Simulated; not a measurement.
# Tl4Sn4, PBE: a self-consistent calculation at fixed positions

Program: an electronic-structure code (development build), plane waves with its own PAW datasets. The cell is a crystal's, with a point defect. It was generated, and needn't be a real material.

## Input

Lengths are in Å, energies in eV and positions fractional. Keys for the starting density, mixing and convergence are left out.

```yaml
crystal:
  lattice:
    - [5.181684, -0.062183, -0.000881]
    - [-0.062183, 5.146245, 0.003263]
    - [-0.001507, 0.005586, 8.775802]
  atoms:
    - { symbol: Tl, position: [0.509259, 0.479493, 0.000958] }
    - { symbol: Tl, position: [0.47882, 0.483874, 0.519466] }
    - { symbol: Sn, position: [0.023226, 0.457197, 0.265392] }
    - { symbol: Tl, position: [0.988521, 0.494183, 0.751616] }
    - { symbol: Sn, position: [0.499542, 0.999806, 0.202408] }
    - { symbol: Sn, position: [0.477959, 0.021721, 0.745472] }
    - { symbol: Sn, position: [0.077297, 0.00288, 0.987464] }
    - { symbol: Tl, position: [0.01996, 0.996197, 0.526927] }
kpoints:
  mp_grid: { grid: [4, 4, 2], shift: [0.0, 0.5, 0.5] }
magnetization:
  spin_polarized: false
scf:
  occupations: { method: fermi_dirac, width: 0.0367 }
  lower_state_search: "off"
hamiltonian:
  pseudopotentials: { kind: paw }
  xc: pbe
basis:
  ecutwfc: 420
```

## Result

- Free energy: -69872.3951 eV per cell, -8734.0494 eV per atom (its zero depends on the PAW datasets)
- Energy extrapolated to zero smearing: -69872.3860 eV per cell
- Valence electrons: 108
- k-points at the start of the run: 16
- Spin: not polarised

Electrons near each atom are the smooth valence density's integral over a sphere (radii in Å: Tl 1.40, Sn 1.40). The spheres may overlap, only waves up to 11 Å⁻¹ are summed, and the values aren't ionic charges.

| Atom | Electrons |
|---|---|
| Tl 1 | 11.29 |
| Tl 2 | 11.26 |
| Sn 3 | 12.05 |
| Tl 4 | 11.27 |
| Sn 5 | 12.11 |
| Sn 6 | 12.16 |
| Sn 7 | 12.17 |
| Tl 8 | 11.26 |

Long-wave Fourier components of the smooth valence density, as its integral over the cell times exp(-iG·r), in electrons:

| h k l | d, Å | Re | Im |
|---|---|---|---|
| 0 0 1 | 8.776 | 3.57 | 4.01 |
| 1 0 0 | 5.181 | -1.34 | -9.80 |
| 0 1 0 | 5.145 | 2.60 | -7.17 |
| 1 0 -1 | 4.462 | -3.77 | -1.68 |
| 1 0 1 | 4.461 | -3.84 | -1.88 |
| 0 1 1 | 4.441 | 3.96 | 2.01 |
| 0 1 -1 | 4.436 | 5.79 | -2.75 |
| 0 0 2 | 4.388 | -1.09 | -8.14 |
| 1 -1 0 | 3.695 | -2.33 | -5.90 |
| 1 1 0 | 3.607 | -3.59 | -4.97 |
| 1 -1 -1 | 3.407 | -8.15 | -8.02 |
| 1 -1 1 | 3.404 | 5.42 | -1.78 |
| 1 0 -2 | 3.349 | -0.55 | -11.5 |
| 1 0 2 | 3.348 | -0.07 | 4.34 |

This state isn't known to be the ground state.
